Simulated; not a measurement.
# LiSnAg2, r2SCAN: a self-consistent calculation at fixed positions

Program: an electronic-structure code (development build), plane waves with its own PAW datasets. The cell is a known structure type with other elements put in, at an estimated volume. It was generated, and needn't be a real material.

## Input

Lengths are in Å, energies in eV and positions fractional. Keys for the starting density, mixing and convergence are left out.

```yaml
crystal:
  lattice:
    - [0.0, 3.360837, 3.360837]
    - [3.360837, 0.0, 3.360837]
    - [3.360837, 3.360837, 0.0]
  atoms:
    - { symbol: Li, position: [0.75, 0.75, 0.75] }
    - { symbol: Sn, position: [0.25, 0.25, 0.25] }
    - { symbol: Ag, position: [0.5, 0.5, 0.5] }
    - { symbol: Ag, position: [0.0, 0.0, 0.0] }
kpoints:
  mp_grid: { grid: [5, 5, 5], shift: [0.0, 0.0, 0.0] }
magnetization:
  spin_polarized: false
scf:
  occupations: { method: cold, width: 0.01 }
  lower_state_search: "off"
hamiltonian:
  pseudopotentials: { kind: paw }
  xc: r2scan
basis:
  ecutwfc: 500
```

## Result

- Free energy: -21452.4338 eV per cell, -5363.1084 eV per atom (its zero depends on the PAW datasets)
- Energy extrapolated to zero smearing: -21452.4337 eV per cell
- Valence electrons: 55
- k-points at the start of the run: 10
- Spin: not polarised

Electrons near each atom are the smooth valence density's integral over a sphere (radii in Å: Li 1.40, Sn 1.40, Ag 1.40). The spheres may overlap, only waves up to 11 Å⁻¹ are summed, and the values aren't ionic charges.

| Atom | Electrons |
|---|---|
| Li 1 | 2.60 |
| Sn 2 | 12.26 |
| Ag 3 | 18.05 |
| Ag 4 | 18.05 |

Long-wave Fourier components of the smooth valence density, as its integral over the cell times exp(-iG·r), in electrons:

| h k l | d, Å | Re | Im |
|---|---|---|---|
| 0 1 0 | 3.881 | 0.00 | -7.76 |
| 1 0 0 | 3.881 | 0.00 | -7.76 |
| 0 0 1 | 3.881 | 0.00 | -7.76 |
| 1 1 1 | 3.881 | 0.00 | 7.76 |
| 1 1 0 | 3.361 | 16.4 | 0.00 |
| 0 1 1 | 3.361 | 16.4 | 0.00 |
| 1 0 1 | 3.361 | 16.4 | 0.00 |
| 1 -1 0 | 2.377 | 28.6 | 0.00 |
| 0 1 -1 | 2.377 | 28.6 | 0.00 |
| 1 0 -1 | 2.377 | 28.6 | 0.00 |
| 1 2 1 | 2.377 | 28.6 | 0.00 |
| 2 1 1 | 2.377 | 28.6 | 0.00 |
| 1 1 2 | 2.377 | 28.6 | 0.00 |
| 1 2 0 | 2.027 | 0.00 | 3.79 |

This state isn't known to be the ground state.
